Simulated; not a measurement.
# Ge2Au2Y2, r2SCAN: a self-consistent calculation at fixed positions

Program: an electronic-structure code (development build), plane waves with its own PAW datasets. The cell is a known structure type with other elements put in, at an estimated volume, with no exact symmetry. It was generated, and needn't be a real material.

## Input

Lengths are in Å, energies in eV and positions fractional. Keys for the starting density, mixing and convergence are left out.

```yaml
crystal:
  lattice:
    - [2.13765061, 3.74974711, -0.06264678]
    - [-2.18962366, 3.77975395, -0.01486356]
    - [-0.07919062, -0.07416461, 7.36950972]
  atoms:
    - { symbol: Ge, position: [0.315107, 0.341315, 0.813361] }
    - { symbol: Ge, position: [0.66613, 0.618484, 0.361256] }
    - { symbol: Au, position: [0.339376, 0.326738, 0.271365] }
    - { symbol: Au, position: [0.655087, 0.657069, 0.720322] }
    - { symbol: "Y", position: [0.030277, 0.987578, 0.02082] }
    - { symbol: "Y", position: [0.963038, 0.968739, 0.521654] }
kpoints:
  mp_grid: { grid: [5, 5, 3], shift: [0.5, 0.5, 0.5] }
magnetization:
  spin_polarized: false
scf:
  occupations: { method: fermi_dirac }
  lower_state_search: "off"
hamiltonian:
  pseudopotentials: { kind: paw }
  xc: r2scan
basis:
  ecutwfc: 500
```

## Result

- Free energy: -42656.8984 eV per cell, -7109.4831 eV per atom (its zero depends on the PAW datasets)
- Energy extrapolated to zero smearing: -42656.8826 eV per cell
- Valence electrons: 88
- k-points at the start of the run: 38
- Spin: not polarised

Electrons near each atom are the smooth valence density's integral over a sphere (radii in Å: Ge 1.40, Au 1.40, Y 1.40). The spheres may overlap, only waves up to 11 Å⁻¹ are summed, and the values aren't ionic charges.

| Atom | Electrons |
|---|---|
| Ge 1 | 13.20 |
| Ge 2 | 13.38 |
| Au 3 | 18.12 |
| Au 4 | 18.18 |
| Y 5 | 8.79 |
| Y 6 | 9.07 |

Long-wave Fourier components of the smooth valence density, as the integral over the cell of the density times exp(-iG·r), in electrons:

| h k l | d, Å | Re | Im |
|---|---|---|---|
| 0 0 1 | 7.367 | -8.92 | 1.94 |
| 0 1 0 | 3.774 | -15.0 | -0.71 |
| 1 1 0 | 3.764 | -8.21 | -0.35 |
| 1 0 0 | 3.728 | -12.2 | -0.58 |
| 0 0 2 | 3.683 | -22.8 | 13.7 |
| 1 1 -1 | 3.380 | -5.29 | 9.50 |
| 0 1 1 | 3.371 | -3.77 | -9.49 |
| 1 0 -1 | 3.366 | 10.0 | -12.4 |
| 0 1 -1 | 3.347 | 13.4 | -8.68 |
| 1 1 1 | 3.324 | 7.97 | 5.46 |
| 1 0 1 | 3.288 | -1.90 | -12.4 |
| 1 1 -2 | 2.660 | 23.0 | 5.60 |
| 1 0 -2 | 2.659 | 18.7 | 13.8 |
| 0 1 2 | 2.648 | 28.3 | -5.38 |

This state isn't known to be the ground state.
